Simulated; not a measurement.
# CoMn, a composed functional: a self-consistent calculation at fixed positions

Program: an electronic-structure code (development build), plane waves with its own PAW datasets. The cell is a known structure type with other elements put in, then strained and with its atoms displaced. It was generated, and needn't be a real material.

## Input

Lengths are in Å, energies in eV and positions fractional. Keys for the starting density, mixing and convergence are left out.

```yaml
crystal:
  lattice:
    - [3.044576, 0.06311, -0.008829]
    - [0.06311, 3.018288, 0.036026]
    - [-0.008829, 0.036026, 3.127589]
  atoms:
    - { symbol: Co, position: [0.488719, 0.495162, 0.485417] }
    - { symbol: Mn, position: [0.008567, 0.987942, 0.005495] }
kpoints:
  mp_grid: { grid: [6, 6, 6], shift: [0.0, 0.0, 0.5] }
magnetization:
  spin_polarized: false
scf:
  occupations: { method: cold, width: 0.2703 }
  lower_state_search: "off"
hamiltonian:
  pseudopotentials: { kind: paw }
  xc: { exchange: r2scan, correlation: pbe }
basis:
  ecutwfc: 500
```

## Result

- Free energy: -9031.1895 eV per cell, -4515.5948 eV per atom (its zero depends on the PAW datasets)
- Energy extrapolated to zero smearing: -9031.1878 eV per cell
- Valence electrons: 32
- k-points at the start of the run: 108
- Spin: not polarised

Electrons near each atom are the smooth valence density's integral over a sphere (radii in Å: Co 1.39, Mn 1.40). The spheres may overlap, only waves up to 11 Å⁻¹ are summed, and the values aren't ionic charges.

| Atom | Electrons |
|---|---|
| Co 1 | 16.48 |
| Mn 2 | 14.25 |

Long-wave Fourier components of the smooth valence density, as its integral over the cell times exp(-iG·r), in electrons:

| h k l | d, Å | Re | Im |
|---|---|---|---|
| 0 0 1 | 3.127 | -2.18 | -1.56 |
| 1 0 0 | 3.042 | -2.22 | -1.48 |
| 0 1 0 | 3.016 | -2.27 | 0.41 |
| 0 1 1 | 2.197 | 18.3 | 1.59 |
| 1 1 0 | 2.188 | 18.3 | 1.22 |
| 1 0 -1 | 2.188 | 18.4 | -0.37 |
| 1 0 1 | 2.174 | 18.1 | 0.94 |
| 0 1 -1 | 2.146 | 18.0 | 0.26 |
| 1 -1 0 | 2.099 | 17.6 | -0.60 |
| 1 1 1 | 1.803 | -1.84 | -1.75 |
| 1 1 -1 | 1.782 | -2.00 | 0.29 |
| 1 -1 -1 | 1.760 | -1.99 | -0.19 |
| 1 -1 1 | 1.726 | -1.96 | -2.13 |
| 0 0 2 | 1.563 | 12.8 | 0.98 |

This state isn't known to be the ground state.
